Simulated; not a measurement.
# Sr4Sn2S8, r2SCAN: a self-consistent calculation at fixed positions

Program: an electronic-structure code (development build), plane waves with its own PAW datasets. The cell is a slab in vacuum. It was generated, and needn't be a real material.

## Input

Lengths are in Å, energies in eV and positions fractional. Keys for the starting density, mixing and convergence are left out.

```yaml
crystal:
  lattice:
    - [6.537338, 0.0, 0.0]
    - [-2.243652, 6.1161, 0.0]
    - [0.0, 0.0, 25.28665458]
  atoms:
    - { symbol: Sr, position: [0.229076, 0.241285, 0.35784313] }
    - { symbol: Sr, position: [0.197896, 0.169022, 0.56549325] }
    - { symbol: Sr, position: [0.50109, 0.852004, 0.65303856] }
    - { symbol: Sr, position: [0.857266, 0.497852, 0.46479183] }
    - { symbol: Sn, position: [0.933966, 0.47769, 0.66022731] }
    - { symbol: Sn, position: [0.410011, 0.883123, 0.46432389] }
    - { symbol: S, position: [0.101403, 0.657175, 0.33614569] }
    - { symbol: S, position: [0.650473, 0.080393, 0.38496633] }
    - { symbol: S, position: [0.078402, 0.6116, 0.58684623] }
    - { symbol: S, position: [0.634964, 0.058128, 0.54441528] }
    - { symbol: S, position: [0.488544, 0.32315, 0.66385431] }
    - { symbol: S, position: [0.391602, 0.491676, 0.46319861] }
    - { symbol: S, position: [0.95513, 0.141945, 0.65974675] }
    - { symbol: S, position: [0.062045, 0.90424, 0.45973788] }
kpoints:
  mp_grid: { grid: [3, 3, 1], shift: [0.0, 0.0, 0.0] }
magnetization:
  spin_polarized: false
scf:
  occupations: { method: methfessel_paxton, width: 0.1082 }
  lower_state_search: "off"
hamiltonian:
  pseudopotentials: { kind: paw }
  xc: r2scan
efield:
  axis: 3
  dipole_correction: true
  amplitude: -0.143
basis:
  ecutwfc: 500
```

## Result

- Free energy: -33559.0112 eV per cell, -2397.0722 eV per atom (its zero depends on the PAW datasets)
- Energy extrapolated to zero smearing: -33559.0054 eV per cell
- Valence electrons: 116
- k-points at the start of the run: 5
- Spin: not polarised

Electrons near each atom are the smooth valence density's integral over a sphere (radii in Å: Sr 1.40, Sn 1.40, S 1.32). The spheres may overlap, only waves up to 11 Å⁻¹ are summed, and the values aren't ionic charges.

| Atom | Electrons |
|---|---|
| Sr 1 | 7.88 |
| Sr 2 | 7.97 |
| Sr 3 | 7.95 |
| Sr 4 | 8.04 |
| Sn 5 | 12.58 |
| Sn 6 | 12.23 |
| S 7 | 5.01 |
| S 8 | 5.15 |
| S 9 | 5.54 |
| S 10 | 5.26 |
| S 11 | 5.18 |
| S 12 | 5.30 |
| S 13 | 5.47 |
| S 14 | 5.47 |

Long-wave Fourier components of the smooth valence density, as the integral over the cell of the density times exp(-iG·r), in electrons:

| h k l | d, Å | Re | Im |
|---|---|---|---|
| 0 0 1 | 25.287 | -87.4 | 13.8 |
| 0 0 2 | 12.643 | 26.6 | -11.1 |
| 0 0 3 | 8.429 | 17.2 | -6.82 |
| 0 0 4 | 6.322 | -17.9 | 23.5 |
| 1 0 0 | 6.137 | 4.32 | -11.9 |
| 0 1 0 | 6.116 | 0.55 | -4.78 |
| 1 0 1 | 5.964 | -9.22 | 13.9 |
| 1 0 -1 | 5.964 | 8.39 | 6.80 |
| 0 1 1 | 5.945 | 0.07 | -4.22 |
| 0 1 -1 | 5.945 | -7.72 | 6.82 |
| 1 0 2 | 5.521 | 0.80 | -12.8 |
| 1 0 -2 | 5.521 | -15.3 | -0.05 |
| 0 1 2 | 5.506 | 4.73 | 12.1 |
| 0 1 -2 | 5.506 | 14.4 | 0.19 |

This state isn't known to be the ground state.
